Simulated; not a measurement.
# CaAu2B2, r2SCAN: a self-consistent calculation at fixed positions

Program: an electronic-structure code (development build), plane waves with its own PAW datasets. The cell is a known structure type with other elements put in, at an estimated volume. It was generated, and needn't be a real material.

## Input

Lengths are in Å, energies in eV and positions fractional. Keys for the starting density, mixing and convergence are left out.

```yaml
crystal:
  lattice:
    - [0.0, 4.058759, 0.0]
    - [4.058759, 0.0, 0.0]
    - [2.029379, 2.029379, -4.707032]
  atoms:
    - { symbol: Ca, position: [0.0, 0.0, 0.0] }
    - { symbol: Au, position: [0.75, 0.25, 0.5] }
    - { symbol: Au, position: [0.25, 0.75, 0.5] }
    - { symbol: B, position: [0.362, 0.362, 0.276] }
    - { symbol: B, position: [0.638, 0.638, 0.724] }
kpoints:
  mp_grid: { grid: [5, 5, 4], shift: [0.0, 0.0, 0.0] }
magnetization:
  spin_polarized: false
scf:
  occupations: { method: fermi_dirac }
  lower_state_search: "off"
hamiltonian:
  pseudopotentials: { kind: paw }
  xc: r2scan
basis:
  ecutwfc: 500
```

## Result

- Free energy: -28460.7002 eV per cell, -5692.1400 eV per atom (its zero depends on the PAW datasets)
- Energy extrapolated to zero smearing: -28460.6792 eV per cell
- Valence electrons: 54
- k-points at the start of the run: 33
- Spin: not polarised

Electrons near each atom are the smooth valence density's integral over a sphere (radii in Å: Ca 1.40, Au 1.40, B 1.15). The spheres may overlap, only waves up to 11 Å⁻¹ are summed, and the values aren't ionic charges.

| Atom | Electrons |
|---|---|
| Ca 1 | 8.46 |
| Au 2 | 18.18 |
| Au 3 | 18.18 |
| B 4 | 2.60 |
| B 5 | 2.60 |

Long-wave Fourier components of the smooth valence density, as its integral over the cell times exp(-iG·r), in electrons:

| h k l | d, Å | Re | Im |
|---|---|---|---|
| 0 0 1 | 4.707 | -23.9 | 0.00 |
| 0 1 0 | 3.727 | 4.26 | 0.00 |
| 0 1 1 | 3.727 | 4.26 | 0.00 |
| 1 0 0 | 3.727 | 4.26 | 0.00 |
| 1 0 1 | 3.727 | 4.26 | 0.00 |
| 1 1 1 | 2.870 | -14.7 | 0.00 |
| 1 -1 0 | 2.870 | -14.7 | 0.00 |
| 0 1 -1 | 2.483 | 6.13 | 0.00 |
| 1 0 -1 | 2.483 | 6.13 | 0.00 |
| 0 1 2 | 2.483 | 6.13 | 0.00 |
| 1 0 2 | 2.483 | 6.13 | 0.00 |
| 1 1 0 | 2.450 | 23.3 | 0.00 |
| 1 1 2 | 2.450 | 23.3 | 0.00 |
| 1 -1 1 | 2.450 | 23.3 | 0.00 |

This state isn't known to be the ground state.
